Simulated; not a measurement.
# TiO3Eu, HSE06: a self-consistent calculation at fixed positions

Program: an electronic-structure code (development build), plane waves with its own PAW datasets. The cell is strained, with displaced atoms. It was generated, and needn't be a real material.

## Input

Lengths are in Å, energies in eV and positions fractional. Keys for the starting density, mixing and convergence are left out.

```yaml
crystal:
  lattice:
    - [3.952902, -0.03796, 0.013383]
    - [-0.03796, 3.912401, 0.039661]
    - [0.013383, 0.039661, 3.932549]
  atoms:
    - { symbol: Ti, position: [0.502531, 0.488247, 0.452294], spin: 1.0 }
    - { symbol: O, position: [0.487248, 0.483914, 0.993137] }
    - { symbol: O, position: [0.007101, 0.502459, 0.485887] }
    - { symbol: O, position: [0.502303, 0.028515, 0.507014] }
    - { symbol: Eu, position: [0.998261, 0.003223, 0.985136], spin: -7.0 }
kpoints:
  mp_grid: { grid: [3, 3, 3], shift: [0, 0, 0] }
magnetization:
  spin_polarized: true
scf:
  occupations: { method: fermi_dirac, width: 0.1109 }
hamiltonian:
  pseudopotentials: { kind: paw }
  xc: hse06
basis:
  ecutwfc: 420
```

## Result

The hybrid ran on the mesh above. Its free energy and density were then corrected to a 5×5×5 mesh, by adding the change that a PBE run showed between the two meshes.

- Free energy: -12977.8329 eV per cell, -2595.5666 eV per atom (its zero depends on the PAW datasets)
- Valence electrons: 47
- k-points at the start of the run: 14
- Spin: collinear
- Total spin moment of the cell: about -7.1 μB

Electrons near each atom are the smooth valence density's integral over a sphere (radii in Å: Ti 1.40, O 0.95, Eu 1.40). The spheres may overlap, only waves up to 11 Å⁻¹ are summed, and the values aren't ionic charges. The spin moments are the program's own, from other spheres that don't overlap.

| Atom | Electrons | Spin moment, μB |
|---|---|---|
| Ti 1 | 12.16 | -0.03 |
| O 2 | 5.79 | 0.01 |
| O 3 | 5.76 | 0.02 |
| O 4 | 5.79 | 0.01 |
| Eu 5 | 14.84 | -6.82 |

Long-wave Fourier components of the smooth valence density, as the integral over the cell of the density times exp(-iG·r), in electrons:

| h k l | d, Å | Re | Im |
|---|---|---|---|
| 1 0 0 | 3.952 | -1.71 | -0.31 |
| 0 0 1 | 3.932 | -1.41 | -1.43 |
| 0 1 0 | 3.911 | -1.80 | -2.26 |
| 1 -1 0 | 2.807 | 11.7 | -1.02 |
| 0 1 1 | 2.801 | 11.3 | 3.85 |
| 1 0 1 | 2.797 | 11.3 | 1.89 |
| 1 0 -1 | 2.778 | 11.2 | -2.30 |
| 1 1 0 | 2.753 | 11.4 | 2.20 |
| 0 1 -1 | 2.745 | 11.2 | -2.62 |
| 1 -1 -1 | 2.295 | 13.1 | 1.80 |
| 1 1 1 | 2.276 | 12.8 | -1.31 |
| 1 -1 1 | 2.275 | 12.7 | 0.48 |
| 1 1 -1 | 2.235 | 12.3 | 0.01 |
| 2 0 0 | 1.976 | 19.6 | 0.11 |

This state isn't known to be the ground state. The atoms' spin moments are those before the correction to the finer mesh. A hybrid can settle in a wrong state on a partly filled d or f shell, so these values are doubtful.
